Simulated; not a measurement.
# MgSr, PBE: a self-consistent calculation at fixed positions

Program: an electronic-structure code (development build), plane waves with its own PAW datasets. The system is an isolated atom, molecule or cluster in a periodic box.

## Input

Lengths are in Å, energies in eV and positions fractional. Keys for the starting density, mixing and convergence are left out.

```yaml
crystal:
  lattice:
    - [7.936818, 0.0, 0.0]
    - [0.0, 8.68303, 0.0]
    - [0.0, 0.0, 11.76601]
  atoms:
    - { symbol: Mg, position: [0.094181, 0.498654, 0.342488] }
    - { symbol: Sr, position: [0.009917, 0.735261, 0.642331] }
kpoints:
  mp_grid: { grid: [1, 1, 1], shift: [0.0, 0.0, 0.0] }
magnetization:
  spin_polarized: false
scf:
  occupations: { method: fermi_dirac }
  lower_state_search: "off"
hamiltonian:
  pseudopotentials: { kind: paw }
  xc: pbe
basis:
  ecutwfc: 420
```

## Result

- Free energy: -5465.2439 eV per cell, -2732.6219 eV per atom (its zero depends on the PAW datasets)
- Energy extrapolated to zero smearing: -5465.2428 eV per cell
- Valence electrons: 20
- k-points at the start of the run: 1
- Spin: not polarised

Electrons near each atom are the smooth valence density's integral over a sphere (radii in Å: Mg 1.40, Sr 1.40). The spheres may overlap, only waves up to 11 Å⁻¹ are summed, and the values aren't ionic charges.

| Atom | Electrons |
|---|---|
| Mg 1 | 8.70 |
| Sr 2 | 7.86 |

Long-wave Fourier components of the smooth valence density, as its integral over the cell times exp(-iG·r), in electrons:

| h k l | d, Å | Re | Im |
|---|---|---|---|
| 0 0 1 | 11.766 | -11.1 | -0.84 |
| 0 1 0 | 8.683 | -10.2 | 8.54 |
| 1 0 0 | 7.937 | 16.1 | -5.69 |
| 0 1 1 | 6.987 | -0.87 | 1.99 |
| 0 1 -1 | 6.987 | 11.8 | -12.1 |
| 1 0 1 | 6.580 | -12.9 | 2.95 |
| 1 0 -1 | 6.580 | -5.23 | 3.18 |
| 0 0 2 | 5.883 | -5.13 | 0.65 |
| 1 1 0 | 5.858 | -7.59 | 12.3 |
| 1 -1 0 | 5.858 | -8.45 | -2.44 |
| 1 1 1 | 5.244 | 2.50 | -1.26 |
| 1 1 -1 | 5.244 | 5.65 | -12.9 |
| 1 -1 1 | 5.244 | 14.1 | 6.81 |
| 1 -1 -1 | 5.244 | -4.87 | -3.30 |

This state isn't known to be the ground state.
